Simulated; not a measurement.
# Rh6Bi6Te, a composed functional: a self-consistent calculation at fixed positions

Program: an electronic-structure code (development build), plane waves with its own PAW datasets. The cell is a crystal's, with a point defect. It was generated, and needn't be a real material.

## Input

Lengths are in Å, energies in eV and positions fractional. Keys for the starting density, mixing and convergence are left out.

```yaml
crystal:
  lattice:
    - [6.287408, 3.621259, -0.092709]
    - [6.274837, -3.599486, -0.01863]
    - [0.051625, 0.059493, -5.851814]
  atoms:
    - { symbol: Rh, position: [0.951522, 0.021307, 0.985937] }
    - { symbol: Rh, position: [0.025629, 0.04489, 0.497217] }
    - { symbol: Rh, position: [0.283152, 0.347747, 0.996691] }
    - { symbol: Rh, position: [0.676996, 0.661541, 0.483793] }
    - { symbol: Rh, position: [0.729155, 0.619975, 0.02937] }
    - { symbol: Rh, position: [0.372388, 0.334258, 0.502088] }
    - { symbol: Bi, position: [0.331233, 0.62955, 0.260638] }
    - { symbol: Bi, position: [0.683361, 0.287513, 0.760461] }
    - { symbol: Bi, position: [0.697777, 0.011167, 0.231039] }
    - { symbol: Bi, position: [0.276607, 0.027262, 0.71961] }
    - { symbol: Bi, position: [0.96985, 0.357933, 0.238283] }
    - { symbol: Bi, position: [0.97944, 0.675183, 0.768438] }
    - { symbol: Te, position: [0.325357, 0.650415, 0.709532] }
kpoints:
  mp_grid: { grid: [3, 3, 3], shift: [0.5, 0.5, 0.5] }
magnetization:
  spin_polarized: false
scf:
  occupations: { method: fermi_dirac }
  lower_state_search: "off"
hamiltonian:
  pseudopotentials: { kind: paw }
  xc: { exchange: { slater: 0.25, b88: 0.75 }, correlation: pbesol }
basis:
  ecutwfc: 420
```

## Result

- Free energy: -119291.3583 eV per cell, -9176.2583 eV per atom (its zero depends on the PAW datasets)
- Energy extrapolated to zero smearing: -119291.2387 eV per cell
- Valence electrons: 208
- k-points at the start of the run: 14
- Spin: not polarised

Electrons near each atom are the smooth valence density's integral over a sphere (radii in Å: Rh 1.40, Bi 1.40, Te 1.40). The spheres may overlap, only waves up to 11 Å⁻¹ are summed, and the values aren't ionic charges.

| Atom | Electrons |
|---|---|
| Rh 1 | 16.79 |
| Rh 2 | 16.79 |
| Rh 3 | 16.39 |
| Rh 4 | 16.30 |
| Rh 5 | 16.67 |
| Rh 6 | 16.63 |
| Bi 7 | 13.12 |
| Bi 8 | 13.23 |
| Bi 9 | 13.04 |
| Bi 10 | 13.33 |
| Bi 11 | 13.36 |
| Bi 12 | 13.23 |
| Te 13 | 14.82 |

Long-wave Fourier components of the smooth valence density, as its integral over the cell times exp(-iG·r), in electrons:

| h k l | d, Å | Re | Im |
|---|---|---|---|
| 1 1 0 | 6.280 | 15.2 | 3.60 |
| 1 0 0 | 6.268 | 8.24 | -3.21 |
| 0 1 0 | 6.251 | -14.2 | -2.02 |
| 0 0 1 | 5.850 | -2.18 | 10.1 |
| 1 0 1 | 4.335 | 29.7 | 10.3 |
| 1 1 1 | 4.319 | -11.9 | 21.3 |
| 0 1 -1 | 4.290 | 1.70 | -5.50 |
| 0 1 1 | 4.253 | -7.43 | 0.27 |
| 1 1 -1 | 4.244 | -5.78 | -4.14 |
| 1 0 -1 | 4.221 | -2.23 | 12.1 |
| 2 1 0 | 3.627 | 29.3 | -22.2 |
| 1 2 0 | 3.617 | 39.4 | -2.11 |
| 1 -1 0 | 3.610 | 39.2 | 8.97 |
| 2 2 0 | 3.140 | 1.68 | 8.88 |

This state isn't known to be the ground state.
